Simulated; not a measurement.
# Bi4Br4S4, r2SCAN: a self-consistent calculation at fixed positions

Program: an electronic-structure code (development build), plane waves with its own PAW datasets. The cell is a known structure type with other elements put in, then strained and with its atoms displaced. It was generated, and needn't be a real material.

## Input

Lengths are in Å, energies in eV and positions fractional. Keys for the starting density, mixing and convergence are left out.

```yaml
crystal:
  lattice:
    - [8.410598, -0.013397, -0.080432]
    - [-0.006501, 3.992755, 0.021694]
    - [-0.097795, 0.054352, 10.305774]
  atoms:
    - { symbol: Bi, position: [0.864231, 0.27845, 0.371107] }
    - { symbol: Bi, position: [0.62214, 0.74965, 0.8687] }
    - { symbol: Bi, position: [0.371355, 0.218558, 0.127723] }
    - { symbol: Bi, position: [0.124389, 0.739136, 0.63228] }
    - { symbol: Br, position: [0.00107, 0.766275, 0.178378] }
    - { symbol: Br, position: [0.484512, 0.267733, 0.663422] }
    - { symbol: Br, position: [0.497167, 0.724471, 0.331791] }
    - { symbol: Br, position: [0.981717, 0.193319, 0.833662] }
    - { symbol: S, position: [0.168614, 0.256102, 0.454315] }
    - { symbol: S, position: [0.351957, 0.773513, 0.940745] }
    - { symbol: S, position: [0.669934, 0.249635, 0.043008] }
    - { symbol: S, position: [0.821416, 0.768731, 0.555192] }
kpoints:
  mp_grid: { grid: [2, 5, 2], shift: [0.0, 0.5, 0.0] }
magnetization:
  spin_polarized: false
scf:
  occupations: { method: gaussian, width: 0.2492 }
  lower_state_search: "off"
hamiltonian:
  pseudopotentials: { kind: paw }
  xc: r2scan
basis:
  ecutwfc: 500
```

## Result

- Free energy: -64445.9855 eV per cell, -5370.4988 eV per atom (its zero depends on the PAW datasets)
- Energy extrapolated to zero smearing: -64445.9855 eV per cell
- Valence electrons: 112
- k-points at the start of the run: 12
- Spin: not polarised

Electrons near each atom are the smooth valence density's integral over a sphere (radii in Å: Bi 1.40, Br 1.40, S 1.32). The spheres may overlap, only waves up to 11 Å⁻¹ are summed, and the values aren't ionic charges.

| Atom | Electrons |
|---|---|
| Bi 1 | 12.57 |
| Bi 2 | 12.70 |
| Bi 3 | 12.57 |
| Bi 4 | 12.58 |
| Br 5 | 6.05 |
| Br 6 | 6.05 |
| Br 7 | 6.03 |
| Br 8 | 6.05 |
| S 9 | 5.24 |
| S 10 | 5.38 |
| S 11 | 5.27 |
| S 12 | 5.23 |

Long-wave Fourier components of the smooth valence density, as its integral over the cell times exp(-iG·r), in electrons:

| h k l | d, Å | Re | Im |
|---|---|---|---|
| 0 0 1 | 10.304 | -0.36 | 0.99 |
| 1 0 0 | 8.409 | -1.40 | 0.82 |
| 1 0 -1 | 6.577 | -22.3 | 0.51 |
| 1 0 1 | 6.455 | -22.0 | -0.18 |
| 0 0 2 | 5.152 | 0.70 | 0.62 |
| 1 0 -2 | 4.431 | 21.4 | 1.47 |
| 1 0 2 | 4.356 | -23.8 | -0.50 |
| 2 0 0 | 4.205 | 8.73 | 2.05 |
| 0 1 0 | 3.993 | 1.11 | 0.49 |
| 2 0 -1 | 3.919 | -21.5 | -0.52 |
| 2 0 1 | 3.867 | 24.5 | 1.72 |
| 0 1 1 | 3.736 | -13.6 | 0.74 |
| 0 1 -1 | 3.710 | 22.6 | -0.83 |
| 1 -1 0 | 3.611 | -0.38 | -1.68 |

This state isn't known to be the ground state.
